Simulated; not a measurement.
# MnNbF6, r2SCAN: a self-consistent calculation at fixed positions

Program: an electronic-structure code (development build), plane waves with its own PAW datasets. The cell is strained, with displaced atoms. It was generated, and needn't be a real material.

## Input

Lengths are in Å, energies in eV and positions fractional. Keys for the starting density, mixing and convergence are left out.

```yaml
crystal:
  lattice:
    - [5.335041, 0.029167, 0.081129]
    - [-2.642261, 4.660342, 0.016125]
    - [0.055471, -3.058269, 4.907273]
  atoms:
    - { symbol: Mn, position: [0.487849, 0.007408, 0.500548] }
    - { symbol: Nb, position: [0.997723, 0.984139, 0.994565] }
    - { symbol: F, position: [0.358189, 0.484802, 0.238803] }
    - { symbol: F, position: [0.773164, 0.111457, 0.240108] }
    - { symbol: F, position: [0.130556, 0.880885, 0.226844] }
    - { symbol: F, position: [0.627348, 0.51226, 0.753912] }
    - { symbol: F, position: [0.21598, 0.890331, 0.761066] }
    - { symbol: F, position: [0.866179, 0.099097, 0.757615] }
kpoints:
  mp_grid: { grid: [4, 5, 4], shift: [0.5, 0.0, 0.0] }
magnetization:
  spin_polarized: true
scf:
  occupations: { method: fermi_dirac, width: 0.0176 }
hamiltonian:
  pseudopotentials: { kind: paw }
  xc: r2scan
basis:
  ecutwfc: 500
```

## Result

- Free energy: -13333.2866 eV per cell, -1666.6608 eV per atom (its zero depends on the PAW datasets)
- Energy extrapolated to zero smearing: -13333.2866 eV per cell
- Valence electrons: 70
- k-points at the start of the run: 40
- Spin: collinear
- Total spin moment of the cell: about -4.0 μB

Electrons near each atom are the smooth valence density's integral over a sphere (radii in Å: Mn 1.40, Nb 1.40, F 0.96). The spheres may overlap, only waves up to 11 Å⁻¹ are summed, and the values aren't ionic charges. The spin moments are the program's own, from other spheres that don't overlap.

| Atom | Electrons | Spin moment, μB |
|---|---|---|
| Mn 1 | 13.85 | -4.25 |
| Nb 2 | 11.98 | 0.39 |
| F 3 | 6.73 | 0.00 |
| F 4 | 6.78 | -0.03 |
| F 5 | 6.80 | 0.01 |
| F 6 | 6.75 | -0.01 |
| F 7 | 6.83 | -0.03 |
| F 8 | 6.76 | 0.01 |

Long-wave Fourier components of the smooth valence density, as the integral over the cell of the density times exp(-iG·r), in electrons:

| h k l | d, Å | Re | Im |
|---|---|---|---|
| 0 0 1 | 4.942 | -0.28 | 0.40 |
| 1 0 0 | 4.488 | -0.72 | -0.97 |
| 0 1 -1 | 4.428 | -1.04 | 0.96 |
| 1 -1 0 | 4.386 | 0.61 | -2.10 |
| 0 1 0 | 3.997 | 26.6 | 0.68 |
| 1 -1 1 | 3.941 | 26.7 | 1.92 |
| 1 0 -1 | 3.876 | 26.6 | 0.10 |
| 1 0 1 | 2.954 | 11.6 | 0.38 |
| 0 1 -2 | 2.871 | 10.4 | -0.26 |
| 1 -1 -1 | 2.870 | 10.3 | -1.12 |
| 1 1 -1 | 2.703 | 3.99 | 0.41 |
| 1 -2 1 | 2.678 | 2.62 | 1.11 |
| 2 -1 0 | 2.667 | -1.22 | 1.10 |
| 0 1 1 | 2.531 | -4.09 | 1.99 |

This state isn't known to be the ground state.
